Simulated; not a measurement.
# Ga2Se4Tl2, revPBE: a self-consistent calculation at fixed positions

Program: an electronic-structure code (development build), plane waves with its own PAW datasets. The cell is a known structure type with other elements put in, at an estimated volume, with no exact symmetry. It was generated, and needn't be a real material.

## Input

Lengths are in Å, energies in eV and positions fractional. Keys for the starting density, mixing and convergence are left out.

```yaml
crystal:
  lattice:
    - [0.10199687, -0.03885548, 6.58797076]
    - [4.18161145, -4.05859977, 3.3804554]
    - [3.95209994, 3.93108513, -3.25522241]
  atoms:
    - { symbol: Ga, position: [0.762552, 0.494124, 0.507892] }
    - { symbol: Ga, position: [0.25624, 0.498831, 0.501479] }
    - { symbol: Se, position: [0.680623, 0.49561, 0.845233] }
    - { symbol: Se, position: [0.172378, 0.155193, 0.502586] }
    - { symbol: Se, position: [0.319119, 0.507314, 0.157711] }
    - { symbol: Se, position: [0.828951, 0.835845, 0.499958] }
    - { symbol: Tl, position: [0.238654, 0.009553, 0.992631] }
    - { symbol: Tl, position: [0.75856, 0.995787, 0.998159] }
kpoints:
  mp_grid: { grid: [4, 3, 3], shift: [0.0, 0.5, 0.0] }
magnetization:
  spin_polarized: false
scf:
  occupations: { method: fermi_dirac }
hamiltonian:
  pseudopotentials: { kind: paw }
  xc: revpbe
basis:
  ecutwfc: 420
```

## Result

- Free energy: -52381.3970 eV per cell, -6547.6746 eV per atom (its zero depends on the PAW datasets)
- Energy extrapolated to zero smearing: -52381.3959 eV per cell
- Valence electrons: 116
- k-points at the start of the run: 19
- Spin: not polarised

Electrons near each atom are the smooth valence density's integral over a sphere (radii in Å: Ga 1.40, Se 1.40, Tl 1.40). The spheres may overlap, only waves up to 11 Å⁻¹ are summed, and the values aren't ionic charges.

| Atom | Electrons |
|---|---|
| Ga 1 | 11.91 |
| Ga 2 | 11.89 |
| Se 3 | 14.98 |
| Se 4 | 14.96 |
| Se 5 | 14.97 |
| Se 6 | 14.97 |
| Tl 7 | 11.15 |
| Tl 8 | 11.14 |

Long-wave Fourier components of the smooth valence density, as its integral over the cell times exp(-iG·r), in electrons:

| h k l | d, Å | Re | Im |
|---|---|---|---|
| 0 1 0 | 5.774 | -14.8 | -0.17 |
| 0 0 1 | 5.595 | -14.3 | 1.34 |
| 1 1 0 | 5.195 | -0.68 | -0.43 |
| 1 1 -1 | 5.099 | -0.47 | 0.42 |
| 1 0 0 | 5.043 | 3.09 | -0.08 |
| 1 0 -1 | 5.042 | 2.02 | 0.07 |
| 0 1 1 | 4.064 | 11.6 | 0.04 |
| 0 1 -1 | 3.974 | 9.44 | -0.26 |
| 2 1 -1 | 3.293 | 12.3 | 2.37 |
| 1 2 0 | 3.248 | -34.5 | -0.98 |
| 1 2 -1 | 3.201 | 33.0 | 1.32 |
| 1 1 1 | 3.170 | 34.6 | -0.23 |
| 1 -1 -1 | 3.159 | -33.3 | 0.28 |
| 1 -1 0 | 3.138 | 31.9 | -0.55 |

This state isn't known to be the ground state.
